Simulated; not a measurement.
# S4GeHgCu2, a composed functional +U: a self-consistent calculation at fixed positions

Program: an electronic-structure code (development build), plane waves with its own PAW datasets. The cell is a slab in vacuum. It was generated, and needn't be a real material.

## Input

Lengths are in Å, energies in eV and positions fractional. Keys for the starting density, mixing and convergence are left out.

```yaml
crystal:
  lattice:
    - [10.121077, 0.0, 0.0]
    - [1.514424, -5.267848, 0.0]
    - [0.0, 0.0, 14.861312]
  atoms:
    - { symbol: S, position: [0.152463, 0.182705, 0.166155] }
    - { symbol: S, position: [0.522454, 0.000677, 0.108037] }
    - { symbol: S, position: [0.896339, 0.779107, 0.06394] }
    - { symbol: S, position: [0.300606, 0.579384, 0.007562] }
    - { symbol: Ge, position: [0.327297, 0.330941, 0.13631] }
    - { symbol: Hg, position: [0.084941, 0.957858, 0.036879] }
    - { symbol: Cu, position: [0.710551, 0.119518, 0.085081] }
    - { symbol: Cu, position: [0.947752, 0.518538, 0.187625] }
kpoints:
  mp_grid: { grid: [2, 4, 1], shift: [0.0, 0.0, 0.0] }
magnetization:
  spin_polarized: true
scf:
  occupations: { method: fermi_dirac }
hamiltonian:
  pseudopotentials: { kind: paw }
  xc:
    exchange: { pbe: { weight: 1.0, kappa: 1.162, mu: 0.1301 } }
    correlation: { pbe: 1.0 }
  hubbard:
    projectors: all-electron-ortho-atomic
    sites: [{ species: Cu, l: d, u: 2.22, j: 0.78 }]
basis:
  ecutwfc: 420
```

## Result

- Free energy: -34628.9594 eV per cell, -4328.6199 eV per atom (its zero depends on the PAW datasets)
- Energy extrapolated to zero smearing: -34628.9159 eV per cell
- Valence electrons: 96
- k-points at the start of the run: 6
- Spin: collinear, with every site's spin moment under 0.01 μB

Electrons near each atom are the smooth valence density's integral over a sphere (radii in Å: S 1.32, Ge 1.40, Hg 1.40, Cu 1.40). The spheres may overlap, only waves up to 11 Å⁻¹ are summed, and the values aren't ionic charges.

| Atom | Electrons |
|---|---|
| S 1 | 5.36 |
| S 2 | 5.20 |
| S 3 | 5.30 |
| S 4 | 5.13 |
| Ge 5 | 12.97 |
| Hg 6 | 18.59 |
| Cu 7 | 18.40 |
| Cu 8 | 18.24 |

Long-wave Fourier components of the smooth valence density, as its integral over the cell times exp(-iG·r), in electrons:

| h k l | d, Å | Re | Im |
|---|---|---|---|
| 0 0 1 | 14.861 | 69.9 | -52.9 |
| 1 0 0 | 9.727 | 23.2 | -3.35 |
| 1 0 1 | 8.139 | 15.1 | -16.7 |
| 1 0 -1 | 8.139 | 12.7 | 10.5 |
| 0 0 2 | 7.431 | 18.0 | -63.5 |
| 1 0 2 | 5.905 | 2.21 | -12.1 |
| 1 0 -2 | 5.905 | -3.81 | 6.72 |
| 1 1 0 | 5.284 | -4.64 | 21.2 |
| 0 1 0 | 5.268 | 9.35 | -13.1 |
| 1 1 1 | 4.978 | 18.2 | 36.9 |
| 1 1 -1 | 4.978 | -0.94 | 1.37 |
| 0 1 1 | 4.965 | 4.66 | -2.32 |
| 0 1 -1 | 4.965 | 29.7 | -12.7 |
| 0 0 3 | 4.954 | -13.9 | -36.3 |

This state isn't known to be the ground state.
